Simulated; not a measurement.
# AsMo3, r2SCAN with spin-orbit coupling: a self-consistent calculation at fixed positions

Program: an electronic-structure code (development build), plane waves with its own PAW datasets. The cell is a known structure type with other elements put in, at an estimated volume. It was generated, and needn't be a real material.

## Input

Lengths are in Å, energies in eV and positions fractional. Keys for the starting density, mixing and convergence are left out.

```yaml
crystal:
  lattice:
    - [5.014146, 0.0, 0.0]
    - [0.0, 5.014146, 0.0]
    - [0.0, 0.0, 5.014146]
  atoms:
    - { symbol: As, position: [0.0, 0.0, 0.0] }
    - { symbol: Mo, position: [0.5, 0.0, 0.5] }
    - { symbol: Mo, position: [0.0, 0.5, 0.5] }
    - { symbol: Mo, position: [0.5, 0.5, 0.0] }
kpoints:
  mp_grid: { grid: [4, 4, 4], shift: [0.0, 0.0, 0.0] }
magnetization:
  noncollinear: true
  spin_orbit: true
scf:
  occupations: { method: cold, width: 0.0174 }
hamiltonian:
  pseudopotentials: { kind: paw_fr }
  xc: r2scan
basis:
  ecutwfc: 500
```

## Result

- Free energy: -19733.4886 eV per cell, -4933.3721 eV per atom (its zero depends on the PAW datasets)
- Energy extrapolated to zero smearing: -19733.4885 eV per cell
- Valence electrons: 57
- k-points at the start of the run: 10
- Spin: spinor wavefunctions, with every site's spin moment under 0.01 μB

Electrons near each atom are the smooth valence density's integral over a sphere (radii in Å: As 1.40, Mo 1.40). The spheres may overlap, only waves up to 11 Å⁻¹ are summed, and the values aren't ionic charges.

| Atom | Electrons |
|---|---|
| As 1 | 13.54 |
| Mo 2 | 11.89 |
| Mo 3 | 11.89 |
| Mo 4 | 11.89 |

Long-wave Fourier components of the smooth valence density, as its integral over the cell times exp(-iG·r), in electrons:

| h k l | d, Å | Re | Im |
|---|---|---|---|
| 0 0 1 | 5.014 | 1.70 | 0.00 |
| 0 1 0 | 5.014 | 1.70 | 0.00 |
| 1 0 0 | 5.014 | 1.70 | 0.00 |
| 0 1 1 | 3.546 | 2.26 | 0.00 |
| 0 1 -1 | 3.546 | 2.26 | 0.00 |
| 1 0 1 | 3.546 | 2.26 | 0.00 |
| 1 0 -1 | 3.546 | 2.26 | 0.00 |
| 1 1 0 | 3.546 | 2.26 | 0.00 |
| 1 -1 0 | 3.546 | 2.26 | 0.00 |
| 1 1 1 | 2.895 | 31.5 | 0.00 |
| 1 1 -1 | 2.895 | 31.5 | 0.00 |
| 1 -1 1 | 2.895 | 31.5 | 0.00 |
| 1 -1 -1 | 2.895 | 31.5 | 0.00 |
| 0 0 2 | 2.507 | 27.2 | 0.00 |

A later search on this cell and these settings reached a lower state, so the state above isn't the ground state.
